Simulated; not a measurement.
# Sn2S6Li4, r2SCAN: a self-consistent calculation at fixed positions

Program: an electronic-structure code (development build), plane waves with its own PAW datasets. The cell is a known structure type with other elements put in, at an estimated volume, with no exact symmetry. It was generated, and needn't be a real material.

## Input

Lengths are in Å, energies in eV and positions fractional. Keys for the starting density, mixing and convergence are left out.

```yaml
crystal:
  lattice:
    - [-0.03114851, 6.84044786, 0.08313492]
    - [5.89622553, -3.44725972, -0.04603003]
    - [3.75872895, -0.09403889, -6.26498853]
  atoms:
    - { symbol: Sn, position: [0.18366, 0.509876, 0.824234] }
    - { symbol: Sn, position: [0.305731, 0.465045, 0.343977] }
    - { symbol: S, position: [0.173293, 0.204417, 0.750174] }
    - { symbol: S, position: [0.028031, 0.216743, 0.230076] }
    - { symbol: S, position: [0.534218, 0.86016, 0.694759] }
    - { symbol: S, position: [0.339598, 0.900021, 0.216048] }
    - { symbol: S, position: [0.866201, 0.547415, 0.733774] }
    - { symbol: S, position: [0.717865, 0.55705, 0.236209] }
    - { symbol: Li, position: [0.507546, 0.126541, 0.826531] }
    - { symbol: Li, position: [0.613549, 0.103728, 0.334028] }
    - { symbol: Li, position: [0.795785, 0.756011, 0.901455] }
    - { symbol: Li, position: [0.975128, 0.783605, 0.369683] }
kpoints:
  mp_grid: { grid: [3, 4, 3], shift: [0.5, 0.5, 0.5] }
magnetization:
  spin_polarized: false
scf:
  occupations: { method: cold, width: 0.0532 }
  lower_state_search: "off"
hamiltonian:
  pseudopotentials: { kind: paw }
  xc: r2scan
basis:
  ecutwfc: 500
```

## Result

- Free energy: -18343.6082 eV per cell, -1528.6340 eV per atom (its zero depends on the PAW datasets)
- Energy extrapolated to zero smearing: -18343.6082 eV per cell
- Valence electrons: 76
- k-points at the start of the run: 18
- Spin: not polarised

Electrons near each atom are the smooth valence density's integral over a sphere (radii in Å: Sn 1.40, S 1.32, Li 1.40). The spheres may overlap, only waves up to 11 Å⁻¹ are summed, and the values aren't ionic charges.

| Atom | Electrons |
|---|---|
| Sn 1 | 12.58 |
| Sn 2 | 12.24 |
| S 3 | 5.40 |
| S 4 | 5.46 |
| S 5 | 5.58 |
| S 6 | 5.34 |
| S 7 | 5.41 |
| S 8 | 5.33 |
| Li 9 | 2.74 |
| Li 10 | 3.15 |
| Li 11 | 3.11 |
| Li 12 | 3.19 |

Long-wave Fourier components of the smooth valence density, as its integral over the cell times exp(-iG·r), in electrons:

| h k l | d, Å | Re | Im |
|---|---|---|---|
| 0 0 1 | 6.261 | -1.15 | 0.23 |
| 1 0 0 | 5.672 | 1.37 | -16.5 |
| 1 -1 0 | 5.647 | 0.15 | 14.7 |
| 0 1 1 | 5.570 | -1.96 | -1.36 |
| 0 1 0 | 5.040 | -17.5 | 0.40 |
| 1 -1 -1 | 5.037 | -0.70 | 5.98 |
| 1 0 1 | 4.914 | 4.13 | 6.01 |
| 1 0 -1 | 3.732 | 3.13 | -3.44 |
| 1 -1 1 | 3.668 | -5.09 | -7.83 |
| 0 1 2 | 3.624 | 9.79 | -11.4 |
| 2 -1 0 | 3.419 | 24.9 | -0.78 |
| 1 -2 -1 | 3.415 | 7.48 | -23.9 |
| 1 1 1 | 3.386 | -5.30 | -15.7 |
| 0 1 -1 | 3.202 | 2.27 | 2.21 |

This state isn't known to be the ground state.
